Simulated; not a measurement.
# C6NH7, r2SCAN: a self-consistent calculation at fixed positions

Program: an electronic-structure code (development build), plane waves with its own PAW datasets. The system is an isolated atom, molecule or cluster in a periodic box.

## Input

Lengths are in Å, energies in eV and positions fractional. Keys for the starting density, mixing and convergence are left out.

```yaml
crystal:
  lattice:
    - [14.515791, 0.0, 0.0]
    - [0.0, 15.455345, 0.0]
    - [0.0, 0.0, 13.461197]
  atoms:
    - { symbol: C, position: [0.413357369, 0.466398829, 0.58083013] }
    - { symbol: C, position: [0.438078393, 0.546836302, 0.54283056] }
    - { symbol: C, position: [0.51515219, 0.563118012, 0.48597953] }
    - { symbol: C, position: [0.580613139, 0.491185135, 0.468964703] }
    - { symbol: C, position: [0.562760514, 0.408068829, 0.511949208] }
    - { symbol: C, position: [0.47925967, 0.394859582, 0.568623367] }
    - { symbol: "N", position: [0.541138718, 0.639412658, 0.442606251] }
    - { symbol: H, position: [0.354549352, 0.45048557, 0.617674097] }
    - { symbol: H, position: [0.391421411, 0.597086025, 0.549089558] }
    - { symbol: H, position: [0.645450648, 0.494546689, 0.432537405] }
    - { symbol: H, position: [0.605773917, 0.356134003, 0.50891514] }
    - { symbol: H, position: [0.467434082, 0.332995771, 0.59785137] }
    - { symbol: H, position: [0.574667225, 0.634574213, 0.382325903] }
    - { symbol: H, position: [0.479528726, 0.667004229, 0.42256441] }
kpoints:
  mp_grid: { grid: [1, 1, 1], shift: [0.0, 0.0, 0.0] }
magnetization:
  spin_polarized: false
scf:
  occupations: { method: gaussian, width: 0.1353 }
  lower_state_search: "off"
hamiltonian:
  pseudopotentials: { kind: paw }
  xc: r2scan
basis:
  ecutwfc: 500
```

## Result

- Free energy: -2005.7982 eV per cell, -143.2713 eV per atom (its zero depends on the PAW datasets)
- Energy extrapolated to zero smearing: -2005.7982 eV per cell
- Valence electrons: 36
- k-points at the start of the run: 1
- Spin: not polarised

Electrons near each atom are the smooth valence density's integral over a sphere (radii in Å: C 1.06, N 1.02, H 0.66). The spheres may overlap, only waves up to 11 Å⁻¹ are summed, and the values aren't ionic charges.

| Atom | Electrons |
|---|---|
| C 1 | 4.63 |
| C 2 | 4.81 |
| C 3 | 4.87 |
| C 4 | 4.54 |
| C 5 | 4.61 |
| C 6 | 4.53 |
| N 7 | 5.66 |
| H 8 | 0.97 |
| H 9 | 0.95 |
| H 10 | 0.91 |
| H 11 | 0.97 |
| H 12 | 0.93 |
| H 13 | 1.10 |
| H 14 | 0.95 |

Long-wave Fourier components of the smooth valence density, as its integral over the cell times exp(-iG·r), in electrons:

| h k l | d, Å | Re | Im |
|---|---|---|---|
| 0 1 0 | 15.455 | -29.6 | 0.98 |
| 1 0 0 | 14.516 | -32.1 | 1.15 |
| 0 0 1 | 13.461 | -32.8 | 2.20 |
| 1 1 0 | 10.581 | 25.9 | -1.71 |
| 1 -1 0 | 10.581 | 26.5 | 0.65 |
| 0 1 1 | 10.151 | 30.9 | -3.33 |
| 0 1 -1 | 10.151 | 23.1 | 1.36 |
| 1 0 1 | 9.870 | 32.7 | -3.24 |
| 1 0 -1 | 9.870 | 25.8 | 0.34 |
| 1 1 1 | 8.319 | -30.5 | 4.15 |
| 1 1 -1 | 8.319 | -17.2 | -0.14 |
| 1 -1 1 | 8.319 | -23.4 | 1.44 |
| 1 -1 -1 | 8.319 | -24.6 | -2.06 |
| 0 2 0 | 7.728 | 15.0 | -0.56 |

This state isn't known to be the ground state.
